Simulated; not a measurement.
# Mn2Sb2, ωPBEh: a self-consistent calculation at fixed positions

Program: an electronic-structure code (development build), plane waves with its own PAW datasets. The cell matches entry 1538185 of the Crystallography Open Database, at 1.002 times its volume per atom.

## Input

Lengths are in Å, energies in eV and positions fractional. Keys for the starting density, mixing and convergence are left out.

```yaml
crystal:
  lattice:
    - [4.15223282, 0.0, 0.0]
    - [-2.07611641, 3.5959397, 0.0]
    - [0.0, 0.0, 5.77549665]
  atoms:
    - { symbol: Mn, position: [0.0, 0.0, 0.0], spin: 4.5 }
    - { symbol: Mn, position: [0.0, 0.0, 0.5], spin: -4.5 }
    - { symbol: Sb, position: [0.3333, 0.6667, 0.25] }
    - { symbol: Sb, position: [0.6666, 0.3333, 0.75] }
kpoints:
  mp_grid: { grid: [3, 3, 2], shift: [0, 0, 0] }
magnetization:
  spin_polarized: true
scf:
  occupations: { method: fermi_dirac }
hamiltonian:
  pseudopotentials: { kind: paw }
  xc: wpbeh
basis:
  ecutwfc: 420
```

## Result

The hybrid ran on the mesh above. Its free energy and density were then corrected to a 5×5×3 mesh, by adding the change that a PBE run showed between the two meshes.

- Free energy: -20769.0756 eV per cell, -5192.2689 eV per atom (its zero depends on the PAW datasets)
- Valence electrons: 60
- k-points at the start of the run: 8
- Spin: collinear
- Total spin moment of the cell: about -7.7 μB

Electrons near each atom are the smooth valence density's integral over a sphere (radii in Å: Mn 1.40, Sb 1.40). The spheres may overlap, only waves up to 11 Å⁻¹ are summed, and the values aren't ionic charges. The spin moments are the program's own, from other spheres that don't overlap.

| Atom | Electrons | Spin moment, μB |
|---|---|---|
| Mn 1 | 14.16 | -4.07 |
| Mn 2 | 14.16 | -4.07 |
| Sb 3 | 13.21 | 0.21 |
| Sb 4 | 13.21 | 0.21 |

Long-wave Fourier components of the smooth valence density, as its integral over the cell times exp(-iG·r), in electrons:

| h k l | d, Å | Re | Im |
|---|---|---|---|
| 0 1 0 | 3.596 | 12.6 | 0.00 |
| 1 0 0 | 3.596 | 12.6 | 0.00 |
| 1 -1 0 | 3.596 | 12.6 | 0.00 |
| 0 1 1 | 3.053 | 15.6 | 0.00 |
| 0 1 -1 | 3.053 | -15.6 | 0.00 |
| 1 0 1 | 3.053 | -15.6 | 0.00 |
| 1 0 -1 | 3.053 | 15.6 | 0.00 |
| 1 -1 1 | 3.053 | 15.6 | 0.00 |
| 1 -1 -1 | 3.053 | -15.6 | 0.00 |
| 0 0 2 | 2.888 | 2.84 | 0.00 |
| 0 1 2 | 2.252 | 23.4 | 0.00 |
| 0 1 -2 | 2.252 | 23.4 | 0.00 |
| 1 0 2 | 2.252 | 23.4 | 0.00 |
| 1 0 -2 | 2.252 | 23.4 | 0.00 |

This state isn't known to be the ground state.
